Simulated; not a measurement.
# Li2Mn2V2O7, a composed functional: a self-consistent calculation at fixed positions

Program: an electronic-structure code (development build), plane waves with its own PAW datasets. The cell is a crystal's, with a point defect. It was generated, and needn't be a real material.

## Input

Lengths are in Å, energies in eV and positions fractional. Keys for the starting density, mixing and convergence are left out.

```yaml
crystal:
  lattice:
    - [2.889565, 4.418917, -0.029706]
    - [2.826075, -4.377055, -0.012784]
    - [0.046905, 0.012317, -6.414734]
  atoms:
    - { symbol: Li, position: [0.658679, 0.32927, 0.74339] }
    - { symbol: Li, position: [0.336461, 0.66853, 0.247623] }
    - { symbol: Mn, position: [0.996859, 0.995947, 0.999223] }
    - { symbol: Mn, position: [0.998572, 0.997585, 0.498476] }
    - { symbol: V, position: [0.354081, 0.644471, 0.750209] }
    - { symbol: V, position: [0.635775, 0.350194, 0.249811] }
    - { symbol: O, position: [0.719331, 0.763559, 0.748449] }
    - { symbol: O, position: [0.283534, 0.245057, 0.249677] }
    - { symbol: O, position: [0.763727, 0.721441, 0.245176] }
    - { symbol: O, position: [0.238395, 0.278203, 0.749066] }
    - { symbol: O, position: [0.251141, 0.761777, 0.962928] }
    - { symbol: O, position: [0.754564, 0.245027, 0.035599] }
    - { symbol: O, position: [0.246459, 0.749432, 0.528213] }
kpoints:
  mp_grid: { grid: [4, 4, 3], shift: [0.0, 0.5, 0.0] }
magnetization:
  spin_polarized: false
scf:
  occupations: { method: fermi_dirac }
  lower_state_search: "off"
hamiltonian:
  pseudopotentials: { kind: paw }
  xc: { exchange: r2scan, correlation: pbe }
basis:
  ecutwfc: 500
```

## Result

- Free energy: -18034.4779 eV per cell, -1387.2675 eV per atom (its zero depends on the PAW datasets)
- Energy extrapolated to zero smearing: -18034.2755 eV per cell
- Valence electrons: 104
- k-points at the start of the run: 24
- Spin: not polarised

Electrons near each atom are the smooth valence density's integral over a sphere (radii in Å: Li 1.40, Mn 1.40, V 1.40, O 0.95). The spheres may overlap, only waves up to 11 Å⁻¹ are summed, and the values aren't ionic charges.

| Atom | Electrons |
|---|---|
| Li 1 | 2.83 |
| Li 2 | 3.22 |
| Mn 3 | 14.16 |
| Mn 4 | 14.06 |
| V 5 | 14.66 |
| V 6 | 13.89 |
| O 7 | 5.74 |
| O 8 | 5.77 |
| O 9 | 5.74 |
| O 10 | 5.75 |
| O 11 | 5.78 |
| O 12 | 5.76 |
| O 13 | 5.75 |

Long-wave Fourier components of the smooth valence density, as its integral over the cell times exp(-iG·r), in electrons:

| h k l | d, Å | Re | Im |
|---|---|---|---|
| 0 0 1 | 6.414 | 5.55 | 0.93 |
| 1 0 0 | 4.824 | 8.57 | -5.46 |
| 0 1 0 | 4.761 | 9.72 | 5.64 |
| 1 -1 0 | 4.398 | 22.2 | -0.25 |
| 1 0 1 | 3.882 | 14.6 | 5.57 |
| 0 1 1 | 3.842 | -14.4 | -4.57 |
| 1 0 -1 | 3.829 | -14.5 | 4.76 |
| 0 1 -1 | 3.804 | 15.2 | -4.76 |
| 1 -1 1 | 3.633 | -23.8 | -1.18 |
| 1 -1 -1 | 3.621 | 14.5 | 1.24 |
| 0 0 2 | 3.207 | -5.14 | -1.89 |
| 1 1 0 | 2.857 | 35.2 | 1.71 |
| 1 0 2 | 2.689 | 34.5 | -2.90 |
| 0 1 2 | 2.673 | 29.4 | 4.93 |

This state isn't known to be the ground state.
